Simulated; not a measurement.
# Co6Tb2Ga4, r2SCAN: a self-consistent calculation at fixed positions

Program: an electronic-structure code (development build), plane waves with its own PAW datasets. The cell matches entry 1524349 of the Crystallography Open Database, at 0.989 times its volume per atom.

## Input

Lengths are in Å, energies in eV and positions fractional. Keys for the starting density, mixing and convergence are left out.

```yaml
crystal:
  lattice:
    - [4.39025736, 7.60414693, 0.0]
    - [-4.39025736, 7.60414693, 4.04802352]
    - [8.78051472, 0.0, 4.04802352]
  atoms:
    - { symbol: Co, position: [0.0, 0.0, 0.5], spin: 3.0 }
    - { symbol: Co, position: [0.5, 0.5, 0.0], spin: 3.0 }
    - { symbol: Co, position: [0.25, 0.25, 0.25], spin: 3.0 }
    - { symbol: Co, position: [0.75, 0.75, 0.75], spin: 3.0 }
    - { symbol: Co, position: [0.0, 0.5, 0.0], spin: 3.0 }
    - { symbol: Co, position: [0.5, 0.0, 0.5], spin: 3.0 }
    - { symbol: Tb, position: [0.0, 0.0, 0.0], spin: 6.0 }
    - { symbol: Tb, position: [0.5, 0.5, 0.5], spin: 6.0 }
    - { symbol: Ga, position: [0.0, 0.6667, 0.3333], spin: 0.0 }
    - { symbol: Ga, position: [0.5, 0.1667, 0.8333], spin: 0.0 }
    - { symbol: Ga, position: [0.49995, 0.83335, 0.16665], spin: 0.0 }
    - { symbol: Ga, position: [0.99995, 0.33335, 0.66665], spin: 0.0 }
kpoints:
  mp_grid: { grid: [3, 3, 3], shift: [0.0, 0.5, 0.5] }
magnetization:
  spin_polarized: true
scf:
  occupations: { method: cold, width: 0.0419 }
hamiltonian:
  pseudopotentials: { kind: paw }
  xc: r2scan
basis:
  ecutwfc: 500
```

## Result

- Free energy: -65839.5612 eV per cell, -5486.6301 eV per atom (its zero depends on the PAW datasets)
- Energy extrapolated to zero smearing: -65839.5610 eV per cell
- Valence electrons: 192
- k-points at the start of the run: 14 (the crystal's symmetry wasn't imposed)
- Spin: collinear
- Total spin moment of the cell: about 23.7 μB

Electrons near each atom are the smooth valence density's integral over a sphere (radii in Å: Co 1.39, Tb 1.40, Ga 1.40). The spheres may overlap, only waves up to 11 Å⁻¹ are summed, and the values aren't ionic charges. The spin moments are the program's own, from other spheres that don't overlap.

| Atom | Electrons | Spin moment, μB |
|---|---|---|
| Co 1 | 15.75 | 2.22 |
| Co 2 | 15.75 | 2.22 |
| Co 3 | 15.75 | 2.22 |
| Co 4 | 15.75 | 2.22 |
| Co 5 | 15.75 | 2.22 |
| Co 6 | 15.75 | 2.22 |
| Tb 7 | 16.54 | 5.57 |
| Tb 8 | 16.55 | 5.55 |
| Ga 9 | 11.55 | -0.12 |
| Ga 10 | 11.55 | -0.12 |
| Ga 11 | 11.55 | -0.12 |
| Ga 12 | 11.55 | -0.12 |

Long-wave Fourier components of the smooth valence density, as its integral over the cell times exp(-iG·r), in electrons:

| h k l | d, Å | Re | Im |
|---|---|---|---|
| 0 1 -1 | 7.604 | -22.5 | 0.01 |
| 1 0 1 | 7.604 | -22.5 | -0.01 |
| 1 1 0 | 7.604 | -22.5 | 0.00 |
| 1 -1 2 | 4.390 | 42.5 | 0.03 |
| 1 2 -1 | 4.390 | 42.5 | -0.01 |
| 2 1 1 | 4.390 | 42.5 | 0.01 |
| 0 1 1 | 4.048 | -16.1 | 0.00 |
| 0 2 -2 | 3.802 | 89.9 | 0.01 |
| 2 0 2 | 3.802 | 89.9 | -0.01 |
| 2 2 0 | 3.802 | 89.9 | 0.00 |
| 0 0 2 | 3.573 | 32.8 | -0.01 |
| 0 2 0 | 3.573 | 32.8 | 0.01 |
| 1 1 2 | 3.573 | 32.8 | -0.01 |
| 1 -1 0 | 3.573 | 32.8 | -0.01 |

This state isn't known to be the ground state. An open f shell has many self-consistent states, and a run often ends in a higher one.
